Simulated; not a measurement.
# CaB2, PBE: a self-consistent calculation at fixed positions

Program: an electronic-structure code (development build), plane waves with its own PAW datasets. The cell is a known structure type with other elements put in, then strained and with its atoms displaced. It was generated, and needn't be a real material.

## Input

Lengths are in Å, energies in eV and positions fractional. Keys for the starting density, mixing and convergence are left out.

```yaml
crystal:
  lattice:
    - [1.596334, 2.802124, -0.020833]
    - [-1.609237, 2.809574, -0.023191]
    - [0.002749, -0.029628, 3.805371]
  atoms:
    - { symbol: Ca, position: [0.9776, 0.99306, 0.982285] }
    - { symbol: B, position: [0.325939, 0.347899, 0.511384] }
    - { symbol: B, position: [0.707821, 0.636679, 0.506537] }
kpoints:
  mp_grid: { grid: [6, 6, 5], shift: [0.5, 0.0, 0.0] }
magnetization:
  spin_polarized: false
scf:
  occupations: { method: fermi_dirac, width: 0.0694 }
  lower_state_search: "off"
hamiltonian:
  pseudopotentials: { kind: paw }
  xc: pbe
basis:
  ecutwfc: 420
```

## Result

- Free energy: -2128.8318 eV per cell, -709.6106 eV per atom (its zero depends on the PAW datasets)
- Energy extrapolated to zero smearing: -2128.8256 eV per cell
- Valence electrons: 16
- k-points at the start of the run: 90
- Spin: not polarised

Electrons near each atom are the smooth valence density's integral over a sphere (radii in Å: Ca 1.40, B 1.15). The spheres may overlap, only waves up to 11 Å⁻¹ are summed, and the values aren't ionic charges.

| Atom | Electrons |
|---|---|
| Ca 1 | 8.85 |
| B 2 | 3.03 |
| B 3 | 3.03 |

Long-wave Fourier components of the smooth valence density, as its integral over the cell times exp(-iG·r), in electrons:

| h k l | d, Å | Re | Im |
|---|---|---|---|
| 0 0 1 | 3.805 | 2.84 | 0.99 |
| 1 1 0 | 2.806 | 3.97 | 1.07 |
| 0 1 0 | 2.789 | 3.75 | 0.15 |
| 1 0 0 | 2.778 | 4.43 | 0.84 |
| 1 1 -1 | 2.275 | 5.12 | 0.32 |
| 0 1 -1 | 2.259 | 5.19 | -0.17 |
| 1 0 -1 | 2.251 | 4.75 | 0.11 |
| 1 1 1 | 2.241 | 4.79 | 1.11 |
| 0 1 1 | 2.240 | 5.12 | 0.62 |
| 1 0 1 | 2.237 | 4.61 | 0.94 |
| 0 0 2 | 1.903 | 3.93 | 0.59 |
| 1 2 0 | 1.619 | 2.57 | 0.54 |
| 2 1 0 | 1.612 | 2.31 | 0.75 |
| 1 -1 0 | 1.603 | 2.43 | 0.21 |

This state isn't known to be the ground state.
